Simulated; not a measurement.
# Cs2Ni2Hg6, a composed functional: a self-consistent calculation at fixed positions

Program: an electronic-structure code (development build), plane waves with its own PAW datasets. The cell is a known structure type with other elements put in, then strained and with its atoms displaced. It was generated, and needn't be a real material.

## Input

Lengths are in Å, energies in eV and positions fractional. Keys for the starting density, mixing and convergence are left out.

```yaml
crystal:
  lattice:
    - [7.352099, 0.199033, 0.214843]
    - [-3.503682, 5.967895, -0.271155]
    - [0.179984, -0.158387, 6.124909]
  atoms:
    - { symbol: Cs, position: [0.3299, 0.673547, 0.751586] }
    - { symbol: Cs, position: [0.665585, 0.334325, 0.239264] }
    - { symbol: Ni, position: [0.005616, 0.007108, 0.016618] }
    - { symbol: Ni, position: [0.996944, 0.004271, 0.497792] }
    - { symbol: Hg, position: [0.162384, 0.315346, 0.244678] }
    - { symbol: Hg, position: [0.839586, 0.169021, 0.757475] }
    - { symbol: Hg, position: [0.681962, 0.838284, 0.242056] }
    - { symbol: Hg, position: [0.835823, 0.670107, 0.752473] }
    - { symbol: Hg, position: [0.158738, 0.846233, 0.255895] }
    - { symbol: Hg, position: [0.320604, 0.158949, 0.745963] }
kpoints:
  mp_grid: { grid: [3, 3, 3], shift: [0.0, 0.0, 0.0] }
magnetization:
  spin_polarized: false
scf:
  occupations: { method: tetrahedron }
  lower_state_search: "off"
hamiltonian:
  pseudopotentials: { kind: paw }
  xc: { exchange: r2scan, correlation: pbesol }
basis:
  ecutwfc: 500
```

## Result

- Free energy: -106142.5610 eV per cell, -10614.2561 eV per atom (its zero depends on the PAW datasets)
- Valence electrons: 174
- k-points at the start of the run: 14
- Spin: not polarised

Electrons near each atom are the smooth valence density's integral over a sphere (radii in Å: Cs 1.40, Ni 1.38, Hg 1.40). The spheres may overlap, only waves up to 11 Å⁻¹ are summed, and the values aren't ionic charges.

| Atom | Electrons |
|---|---|
| Cs 1 | 6.71 |
| Cs 2 | 6.72 |
| Ni 3 | 17.97 |
| Ni 4 | 17.88 |
| Hg 5 | 18.73 |
| Hg 6 | 18.65 |
| Hg 7 | 18.65 |
| Hg 8 | 18.63 |
| Hg 9 | 18.70 |
| Hg 10 | 18.63 |

Long-wave Fourier components of the smooth valence density, as its integral over the cell times exp(-iG·r), in electrons:

| h k l | d, Å | Re | Im |
|---|---|---|---|
| 1 0 0 | 6.440 | 49.7 | -0.03 |
| 1 -1 0 | 6.118 | 49.5 | -1.24 |
| 0 0 1 | 6.110 | 1.89 | -1.93 |
| 0 1 0 | 6.054 | 48.9 | -2.48 |
| 1 -1 1 | 4.504 | 16.5 | -3.68 |
| 1 0 1 | 4.487 | -16.3 | -0.89 |
| 0 1 -1 | 4.424 | -16.7 | 3.07 |
| 1 0 -1 | 4.380 | 16.3 | 3.60 |
| 0 1 1 | 4.186 | 15.8 | -4.82 |
| 1 -1 -1 | 4.162 | -15.7 | 6.65 |
| 2 -1 0 | 3.667 | 9.71 | -0.94 |
| 1 1 0 | 3.625 | 9.52 | -4.10 |
| 1 -2 0 | 3.453 | 9.52 | 1.20 |
| 2 -1 1 | 3.232 | -0.15 | -2.98 |

This state isn't known to be the ground state.
